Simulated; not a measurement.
# Co2F6Rb2, PBEsol: a self-consistent calculation at fixed positions

Program: an electronic-structure code (development build), plane waves with its own PAW datasets. The cell is a known structure type with other elements put in, at an estimated volume. It was generated, and needn't be a real material.

## Input

Lengths are in Å, energies in eV and positions fractional. Keys for the starting density, mixing and convergence are left out.

```yaml
crystal:
  lattice:
    - [0.0, 4.13661883, 4.13661883]
    - [4.13661883, 0.0, 4.13661883]
    - [4.13661883, 4.13661883, 0.0]
  atoms:
    - { symbol: Co, position: [0.0, 0.0, 0.0], spin: 3.0 }
    - { symbol: Co, position: [0.5, 0.5, 0.5], spin: -3.0 }
    - { symbol: F, position: [0.75, 0.25, 0.25] }
    - { symbol: F, position: [0.25, 0.75, 0.75] }
    - { symbol: F, position: [0.25, 0.75, 0.25] }
    - { symbol: F, position: [0.75, 0.25, 0.75] }
    - { symbol: F, position: [0.25, 0.25, 0.75] }
    - { symbol: F, position: [0.75, 0.75, 0.25] }
    - { symbol: Rb, position: [0.25, 0.25, 0.25] }
    - { symbol: Rb, position: [0.75, 0.75, 0.75] }
kpoints:
  mp_grid: { grid: [4, 4, 4], shift: [0.0, 0.0, 0.0] }
magnetization:
  spin_polarized: true
scf:
  occupations: { method: fermi_dirac }
hamiltonian:
  pseudopotentials: { kind: paw }
  xc: pbesol
basis:
  ecutwfc: 420
```

## Result

- Free energy: -21427.2525 eV per cell, -2142.7252 eV per atom (its zero depends on the PAW datasets)
- Energy extrapolated to zero smearing: -21427.0621 eV per cell
- Valence electrons: 94
- k-points at the start of the run: 8
- Spin: collinear
- Total spin moment of the cell: about 0.0 μB

Electrons near each atom are the smooth valence density's integral over a sphere (radii in Å: Co 1.39, F 0.96, Rb 1.40). The spheres may overlap, only waves up to 11 Å⁻¹ are summed, and the values aren't ionic charges. The spin moments are the program's own, from other spheres that don't overlap.

| Atom | Electrons | Spin moment, μB |
|---|---|---|
| Co 1 | 16.34 | 2.46 |
| Co 2 | 16.34 | -2.46 |
| F 3 | 6.69 | 0.00 |
| F 4 | 6.69 | 0.00 |
| F 5 | 6.69 | 0.00 |
| F 6 | 6.69 | 0.00 |
| F 7 | 6.69 | 0.00 |
| F 8 | 6.69 | 0.00 |
| Rb 9 | 7.48 | 0.00 |
| Rb 10 | 7.48 | 0.00 |

Long-wave Fourier components of the smooth valence density, as its integral over the cell times exp(-iG·r), in electrons:

| h k l | d, Å | Re | Im |
|---|---|---|---|
| 0 1 1 | 4.137 | 29.0 | 0.00 |
| 1 0 1 | 4.137 | 29.0 | 0.00 |
| 1 1 0 | 4.137 | 29.0 | 0.00 |
| 0 1 -1 | 2.925 | 21.8 | 0.00 |
| 1 0 -1 | 2.925 | 21.8 | 0.00 |
| 1 1 2 | 2.925 | 21.8 | 0.00 |
| 1 2 1 | 2.925 | 21.8 | 0.00 |
| 1 -1 0 | 2.925 | 21.8 | 0.00 |
| 2 1 1 | 2.925 | 21.8 | 0.00 |
| 0 0 2 | 2.388 | -12.1 | 0.00 |
| 0 2 0 | 2.388 | -12.1 | 0.00 |
| 2 0 0 | 2.388 | -12.1 | 0.00 |
| 2 2 2 | 2.388 | -12.1 | 0.00 |
| 0 2 2 | 2.068 | 48.4 | 0.00 |

This state isn't known to be the ground state.
